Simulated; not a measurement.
# CaTiO3, a composed functional: a self-consistent calculation at fixed positions

Program: an electronic-structure code (development build), plane waves with its own PAW datasets. The cell is strained, with displaced atoms. It was generated, and needn't be a real material.

## Input

Lengths are in Å, energies in eV and positions fractional. Keys for the starting density, mixing and convergence are left out.

```yaml
crystal:
  lattice:
    - [3.925365, 0.002814, -1.9e-05]
    - [0.002814, 3.917559, -0.033276]
    - [-1.9e-05, -0.033276, 3.916309]
  atoms:
    - { symbol: Ca, position: [0.978324, 0.017984, 0.025959] }
    - { symbol: Ti, position: [0.49513, 0.510269, 0.491094] }
    - { symbol: O, position: [0.99954, 0.520096, 0.506569] }
    - { symbol: O, position: [0.480649, 0.012436, 0.512932] }
    - { symbol: O, position: [0.509147, 0.495245, 0.001858] }
kpoints:
  mp_grid: { grid: [5, 5, 5], shift: [0.0, 0.5, 0.5] }
magnetization:
  spin_polarized: false
scf:
  occupations: { method: fermi_dirac }
  lower_state_search: "off"
hamiltonian:
  pseudopotentials: { kind: paw }
  xc: { exchange: r2scan, correlation: pbesol }
basis:
  ecutwfc: 500
```

## Result

- Free energy: -6052.0066 eV per cell, -1210.4013 eV per atom (its zero depends on the PAW datasets)
- Energy extrapolated to zero smearing: -6052.0066 eV per cell
- Valence electrons: 40
- k-points at the start of the run: 63
- Spin: not polarised

Electrons near each atom are the smooth valence density's integral over a sphere (radii in Å: Ca 1.40, Ti 1.40, O 0.95). The spheres may overlap, only waves up to 11 Å⁻¹ are summed, and the values aren't ionic charges.

| Atom | Electrons |
|---|---|
| Ca 1 | 8.28 |
| Ti 2 | 11.91 |
| O 3 | 5.77 |
| O 4 | 5.77 |
| O 5 | 5.78 |

Long-wave Fourier components of the smooth valence density, as the integral over the cell of the density times exp(-iG·r), in electrons:

| h k l | d, Å | Re | Im |
|---|---|---|---|
| 1 0 0 | 3.925 | -6.96 | 0.34 |
| 0 1 0 | 3.917 | -6.95 | -0.12 |
| 0 0 1 | 3.916 | -7.01 | -1.01 |
| 0 1 -1 | 2.793 | 7.52 | -1.12 |
| 1 1 0 | 2.775 | 7.57 | 0.12 |
| 1 0 1 | 2.772 | 7.52 | 1.09 |
| 1 0 -1 | 2.772 | 7.22 | 2.25 |
| 1 -1 0 | 2.771 | 7.45 | 0.12 |
| 0 1 1 | 2.746 | 7.27 | -1.57 |
| 1 1 -1 | 2.277 | 9.44 | 1.39 |
| 1 -1 1 | 2.275 | 9.51 | -0.09 |
| 1 1 1 | 2.251 | 9.30 | -1.57 |
| 1 -1 -1 | 2.249 | 8.84 | 2.79 |
| 2 0 0 | 1.963 | 16.8 | 1.60 |

This state isn't known to be the ground state.
